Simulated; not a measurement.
# Ba2YbTaO6, PBE: a self-consistent calculation at fixed positions

Program: an electronic-structure code (development build), plane waves with its own PAW datasets. The cell matches entry 1522005 of the Crystallography Open Database, at 1.045 times its volume per atom.

## Input

Lengths are in Å, energies in eV and positions fractional. Keys for the starting density, mixing and convergence are left out.

```yaml
crystal:
  lattice:
    - [0.0, 4.256912, 4.256912]
    - [4.256912, 0.0, 4.256912]
    - [4.256912, 4.256912, 0.0]
  atoms:
    - { symbol: Ba, position: [0.25, 0.25, 0.25] }
    - { symbol: Ba, position: [0.75, 0.75, 0.75] }
    - { symbol: Yb, position: [0.5, 0.5, 0.5] }
    - { symbol: Ta, position: [0.0, 0.0, 0.0] }
    - { symbol: O, position: [0.763, 0.237, 0.237] }
    - { symbol: O, position: [0.237, 0.763, 0.237] }
    - { symbol: O, position: [0.237, 0.763, 0.763] }
    - { symbol: O, position: [0.763, 0.237, 0.763] }
    - { symbol: O, position: [0.237, 0.237, 0.763] }
    - { symbol: O, position: [0.763, 0.763, 0.237] }
kpoints:
  mp_grid: { grid: [4, 4, 4], shift: [0.0, 0.0, 0.0] }
magnetization:
  spin_polarized: false
scf:
  occupations: { method: fermi_dirac }
  lower_state_search: "off"
hamiltonian:
  pseudopotentials: { kind: paw }
  xc: pbe
basis:
  ecutwfc: 420
```

## Result

- Free energy: -39046.3145 eV per cell, -3904.6314 eV per atom (its zero depends on the PAW datasets)
- Energy extrapolated to zero smearing: -39046.1623 eV per cell
- Valence electrons: 93
- k-points at the start of the run: 8
- Spin: not polarised

Electrons near each atom are the smooth valence density's integral over a sphere (radii in Å: Ba 1.40, Yb 1.40, Ta 1.40, O 0.95). The spheres may overlap, only waves up to 11 Å⁻¹ are summed, and the values aren't ionic charges.

| Atom | Electrons |
|---|---|
| Ba 1 | 7.35 |
| Ba 2 | 7.35 |
| Yb 3 | 22.23 |
| Ta 4 | 11.72 |
| O 5 | 5.70 |
| O 6 | 5.70 |
| O 7 | 5.70 |
| O 8 | 5.70 |
| O 9 | 5.70 |
| O 10 | 5.70 |

Long-wave Fourier components of the smooth valence density, as its integral over the cell times exp(-iG·r), in electrons:

| h k l | d, Å | Re | Im |
|---|---|---|---|
| 0 1 0 | 4.915 | -7.97 | 0.00 |
| 1 0 0 | 4.915 | -7.97 | 0.00 |
| 1 1 1 | 4.915 | -7.97 | 0.00 |
| 0 0 1 | 4.915 | -7.97 | 0.00 |
| 0 1 1 | 4.257 | 27.7 | 0.00 |
| 1 0 1 | 4.257 | 27.7 | 0.00 |
| 1 1 0 | 4.257 | 27.7 | 0.00 |
| 1 2 1 | 3.010 | 20.8 | 0.00 |
| 1 -1 0 | 3.010 | 20.8 | 0.00 |
| 2 1 1 | 3.010 | 20.8 | 0.00 |
| 0 1 -1 | 3.010 | 20.8 | 0.00 |
| 1 0 -1 | 3.010 | 20.8 | 0.00 |
| 1 1 2 | 3.010 | 20.8 | 0.00 |
| 0 2 1 | 2.567 | -10.1 | 0.00 |

This state isn't known to be the ground state.
